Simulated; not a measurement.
# Ge4S4, PBE: a self-consistent calculation at fixed positions

Program: an electronic-structure code (development build), plane waves with its own PAW datasets. The cell is a known structure type with other elements put in, at an estimated volume. It was generated, and needn't be a real material.

## Input

Lengths are in Å, energies in eV and positions fractional. Keys for the starting density, mixing and convergence are left out.

```yaml
crystal:
  lattice:
    - [3.614454, 0.0, 0.0]
    - [0.0, 10.074063, 0.0]
    - [-0.0554, 0.0, 3.606922]
  atoms:
    - { symbol: Ge, position: [0.055, 0.1191, 0.962] }
    - { symbol: Ge, position: [0.445, 0.6191, 0.538] }
    - { symbol: Ge, position: [0.945, 0.8809, 0.038] }
    - { symbol: Ge, position: [0.555, 0.3809, 0.462] }
    - { symbol: S, position: [0.019, 0.359, 0.999] }
    - { symbol: S, position: [0.481, 0.859, 0.501] }
    - { symbol: S, position: [0.981, 0.641, 0.001] }
    - { symbol: S, position: [0.519, 0.141, 0.499] }
kpoints:
  mp_grid: { grid: [5, 2, 5], shift: [0.0, 0.5, 0.0] }
magnetization:
  spin_polarized: false
scf:
  occupations: { method: fermi_dirac }
  lower_state_search: "off"
hamiltonian:
  pseudopotentials: { kind: paw }
  xc: pbe
basis:
  ecutwfc: 420
```

## Result

- Free energy: -20787.5095 eV per cell, -2598.4387 eV per atom (its zero depends on the PAW datasets)
- Energy extrapolated to zero smearing: -20787.4529 eV per cell
- Valence electrons: 80
- k-points at the start of the run: 13
- Spin: not polarised

Electrons near each atom are the smooth valence density's integral over a sphere (radii in Å: Ge 1.40, S 1.32). The spheres may overlap, only waves up to 11 Å⁻¹ are summed, and the values aren't ionic charges.

| Atom | Electrons |
|---|---|
| Ge 1 | 13.03 |
| Ge 2 | 13.03 |
| Ge 3 | 13.03 |
| Ge 4 | 13.03 |
| S 5 | 5.46 |
| S 6 | 5.46 |
| S 7 | 5.46 |
| S 8 | 5.46 |

Long-wave Fourier components of the smooth valence density, as its integral over the cell times exp(-iG·r), in electrons:

| h k l | d, Å | Re | Im |
|---|---|---|---|
| 0 2 0 | 5.037 | -0.02 | 0.00 |
| 1 1 0 | 3.402 | 20.5 | 0.00 |
| 1 -1 0 | 3.402 | 20.5 | 0.00 |
| 0 1 1 | 3.396 | 21.3 | 0.00 |
| 0 1 -1 | 3.396 | 21.3 | 0.00 |
| 1 2 0 | 2.936 | -11.6 | 0.00 |
| 1 -2 0 | 2.936 | 11.6 | 0.00 |
| 0 2 1 | 2.933 | 8.88 | 0.00 |
| 0 2 -1 | 2.933 | -8.88 | 0.00 |
| 1 0 -1 | 2.573 | 37.1 | 0.00 |
| 1 0 1 | 2.534 | 42.0 | 0.00 |
| 0 4 0 | 2.518 | -40.8 | 0.00 |
| 1 1 -1 | 2.493 | -13.5 | 0.00 |
| 1 -1 -1 | 2.493 | 13.5 | 0.00 |

This state isn't known to be the ground state.
